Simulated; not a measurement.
# Y2Se6Ag2Lu2, r2SCAN +U: a self-consistent calculation at fixed positions

Program: an electronic-structure code (development build), plane waves with its own PAW datasets. The cell is a known structure type with other elements put in, then strained and with its atoms displaced. It was generated, and needn't be a real material.

## Input

Lengths are in Å, energies in eV and positions fractional. Keys for the starting density, mixing and convergence are left out.

```yaml
crystal:
  lattice:
    - [4.223187, -0.000333, -0.001203]
    - [2.112145, -6.996567, -0.000666]
    - [0.00302, -9.7e-05, -10.605527]
  atoms:
    - { symbol: "Y", position: [0.954654, 0.014683, 0.987433] }
    - { symbol: "Y", position: [0.948344, 0.99151, 0.504827] }
    - { symbol: Se, position: [0.617246, 0.759005, 0.92597] }
    - { symbol: Se, position: [0.339679, 0.289054, 0.463405] }
    - { symbol: Se, position: [0.439361, 0.24982, 0.048896] }
    - { symbol: Se, position: [0.729943, 0.707257, 0.538642] }
    - { symbol: Ag, position: [0.490098, 0.929686, 0.758052] }
    - { symbol: Ag, position: [0.4506, 0.052192, 0.257487] }
    - { symbol: Se, position: [0.142519, 0.842097, 0.269028] }
    - { symbol: Se, position: [0.902333, 0.138122, 0.733249] }
    - { symbol: Lu, position: [0.230232, 0.512267, 0.760639] }
    - { symbol: Lu, position: [0.805615, 0.497483, 0.23398] }
kpoints:
  mp_grid: { grid: [5, 3, 2], shift: [0.5, 0.0, 0.0] }
magnetization:
  spin_polarized: false
scf:
  occupations: { method: gaussian, width: 0.0123 }
  lower_state_search: "off"
hamiltonian:
  pseudopotentials: { kind: paw }
  xc: r2scan
  hubbard:
    projectors: all-electron-ortho-atomic
    sites: [{ species: Ag, l: d, u_eff: 2.04 }]
basis:
  ecutwfc: 500
```

## Result

- Free energy: -85294.2052 eV per cell, -7107.8504 eV per atom (its zero depends on the PAW datasets)
- Energy extrapolated to zero smearing: -85294.2048 eV per cell
- Valence electrons: 206
- k-points at the start of the run: 16
- Spin: not polarised

Electrons near each atom are the smooth valence density's integral over a sphere (radii in Å: Y 1.40, Se 1.40, Ag 1.40, Lu 1.40). The spheres may overlap, only waves up to 11 Å⁻¹ are summed, and the values aren't ionic charges.

| Atom | Electrons |
|---|---|
| Y 1 | 8.97 |
| Y 2 | 8.96 |
| Se 3 | 15.46 |
| Se 4 | 15.00 |
| Se 5 | 15.22 |
| Se 6 | 15.10 |
| Ag 7 | 18.50 |
| Ag 8 | 18.25 |
| Se 9 | 15.27 |
| Se 10 | 15.26 |
| Lu 11 | 22.52 |
| Lu 12 | 22.49 |

Eigenvalues of the Hubbard occupation matrices (for one spin):

- Ag 7 4d: 0.96 0.98 0.98 0.99 0.99
- Ag 8 4d: 0.97 0.99 0.99 0.99 0.99

Long-wave Fourier components of the smooth valence density, as its integral over the cell times exp(-iG·r), in electrons:

| h k l | d, Å | Re | Im |
|---|---|---|---|
| 0 0 1 | 10.605 | -1.03 | 3.64 |
| 0 1 0 | 6.996 | 16.3 | 3.87 |
| 0 1 1 | 5.840 | -6.81 | 0.30 |
| 0 1 -1 | 5.840 | 11.3 | -3.42 |
| 0 0 2 | 5.303 | -41.1 | 5.83 |
| 0 1 2 | 4.226 | -6.77 | -1.58 |
| 0 1 -2 | 4.226 | 16.2 | -12.6 |
| 1 1 0 | 4.043 | -31.6 | 3.34 |
| 1 0 0 | 4.043 | -18.3 | 0.77 |
| 1 1 1 | 3.779 | -10.7 | 1.32 |
| 1 0 1 | 3.778 | -6.98 | 1.02 |
| 1 1 -1 | 3.777 | 19.0 | -6.91 |
| 1 0 -1 | 3.777 | -18.0 | 3.30 |
| 0 0 3 | 3.535 | -10.5 | 4.09 |

This state isn't known to be the ground state.
